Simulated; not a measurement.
# Cr2AlB2, PBE0: a self-consistent calculation at fixed positions

Program: an electronic-structure code (development build), plane waves with its own PAW datasets. The cell matches entry 4343334 of the Crystallography Open Database, at 1.019 times its volume per atom.

## Input

Lengths are in Å, energies in eV and positions fractional. Keys for the starting density, mixing and convergence are left out.

```yaml
crystal:
  lattice:
    - [2.955688, 0.0, 0.0]
    - [1.477844, -5.560241, 0.0]
    - [0.0, 0.0, -2.986077]
  atoms:
    - { symbol: Cr, position: [0.14686, 0.70628, 0.0] }
    - { symbol: Cr, position: [0.85314, 0.29372, 0.0] }
    - { symbol: Al, position: [0.5, 0.0, 0.5] }
    - { symbol: B, position: [0.29401, 0.41198, 0.5] }
    - { symbol: B, position: [0.70599, 0.58802, 0.5] }
kpoints:
  mp_grid: { grid: [4, 2, 4], shift: [0, 0, 0] }
magnetization:
  spin_polarized: false
scf:
  occupations: { method: cold, width: 0.0707 }
hamiltonian:
  pseudopotentials: { kind: paw }
  xc: pbe0
basis:
  ecutwfc: 420
```

## Result

The hybrid ran on the mesh above. Its free energy and density were then corrected to a 6×3×6 mesh, by adding the change that a PBE run showed between the two meshes.

- Free energy: -7604.1536 eV per cell, -1520.8307 eV per atom (its zero depends on the PAW datasets)
- Valence electrons: 37
- k-points at the start of the run: 18
- Spin: not polarised

Electrons near each atom are the smooth valence density's integral over a sphere (radii in Å: Cr 1.40, Al 1.40, B 1.15). The spheres may overlap, only waves up to 11 Å⁻¹ are summed, and the values aren't ionic charges.

| Atom | Electrons |
|---|---|
| Cr 1 | 14.04 |
| Cr 2 | 14.04 |
| Al 3 | 2.51 |
| B 4 | 3.40 |
| B 5 | 3.40 |

Long-wave Fourier components of the smooth valence density, as its integral over the cell times exp(-iG·r), in electrons:

| h k l | d, Å | Re | Im |
|---|---|---|---|
| 0 1 0 | 5.560 | -8.83 | 0.00 |
| 0 0 1 | 2.986 | 15.5 | 0.00 |
| 1 0 0 | 2.857 | 9.83 | 0.00 |
| 1 1 0 | 2.857 | 9.83 | 0.00 |
| 0 2 0 | 2.780 | -13.7 | 0.00 |
| 0 1 1 | 2.631 | -2.99 | 0.00 |
| 0 1 -1 | 2.631 | -2.99 | 0.00 |
| 1 2 0 | 2.311 | -12.9 | 0.00 |
| 1 -1 0 | 2.311 | -12.9 | 0.00 |
| 1 0 1 | 2.064 | 8.32 | 0.00 |
| 1 0 -1 | 2.064 | 8.32 | 0.00 |
| 1 1 1 | 2.064 | 8.32 | 0.00 |
| 1 1 -1 | 2.064 | 8.32 | 0.00 |
| 0 2 1 | 2.035 | -11.6 | 0.00 |

This state isn't known to be the ground state.
